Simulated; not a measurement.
# Ca2Ga4, r2SCAN: a self-consistent calculation at fixed positions

Program: an electronic-structure code (development build), plane waves with its own PAW datasets. The cell is a known structure type with other elements put in, at an estimated volume. It was generated, and needn't be a real material.

## Input

Lengths are in Å, energies in eV and positions fractional. Keys for the starting density, mixing and convergence are left out.

```yaml
crystal:
  lattice:
    - [0.0, 4.128474, 4.128474]
    - [4.128474, 0.0, 4.128474]
    - [4.128474, 4.128474, 0.0]
  atoms:
    - { symbol: Ca, position: [0.125, 0.125, 0.125] }
    - { symbol: Ca, position: [0.875, 0.875, 0.875] }
    - { symbol: Ga, position: [0.5, 0.5, 0.5] }
    - { symbol: Ga, position: [0.0, 0.5, 0.5] }
    - { symbol: Ga, position: [0.5, 0.5, 0.0] }
    - { symbol: Ga, position: [0.5, 0.0, 0.5] }
kpoints:
  mp_grid: { grid: [4, 4, 4], shift: [0.0, 0.0, 0.0] }
magnetization:
  spin_polarized: false
scf:
  occupations: { method: fermi_dirac }
  lower_state_search: "off"
hamiltonian:
  pseudopotentials: { kind: paw }
  xc: r2scan
basis:
  ecutwfc: 500
```

## Result

- Free energy: -18806.9707 eV per cell, -3134.4951 eV per atom (its zero depends on the PAW datasets)
- Energy extrapolated to zero smearing: -18806.8973 eV per cell
- Valence electrons: 72
- k-points at the start of the run: 8
- Spin: not polarised

Electrons near each atom are the smooth valence density's integral over a sphere (radii in Å: Ca 1.40, Ga 1.40). The spheres may overlap, only waves up to 11 Å⁻¹ are summed, and the values aren't ionic charges.

| Atom | Electrons |
|---|---|
| Ca 1 | 8.34 |
| Ca 2 | 8.34 |
| Ga 3 | 11.88 |
| Ga 4 | 11.88 |
| Ga 5 | 11.88 |
| Ga 6 | 11.88 |

Long-wave Fourier components of the smooth valence density, as the integral over the cell of the density times exp(-iG·r), in electrons:

| h k l | d, Å | Re | Im |
|---|---|---|---|
| 0 0 1 | 4.767 | -11.5 | 0.00 |
| 0 1 0 | 4.767 | -11.5 | 0.00 |
| 1 0 0 | 4.767 | -11.5 | 0.00 |
| 1 1 1 | 4.767 | 11.5 | 0.00 |
| 0 1 -1 | 2.919 | 10.8 | 0.00 |
| 1 0 -1 | 2.919 | 10.8 | 0.00 |
| 1 1 2 | 2.919 | -10.8 | 0.00 |
| 1 2 1 | 2.919 | -10.8 | 0.00 |
| 1 -1 0 | 2.919 | 10.8 | 0.00 |
| 2 1 1 | 2.919 | -10.8 | 0.00 |
| 0 1 2 | 2.490 | -22.9 | 0.00 |
| 0 2 1 | 2.490 | -22.9 | 0.00 |
| 1 0 2 | 2.490 | -22.9 | 0.00 |
| 1 1 -1 | 2.490 | 22.9 | 0.00 |

This state isn't known to be the ground state.
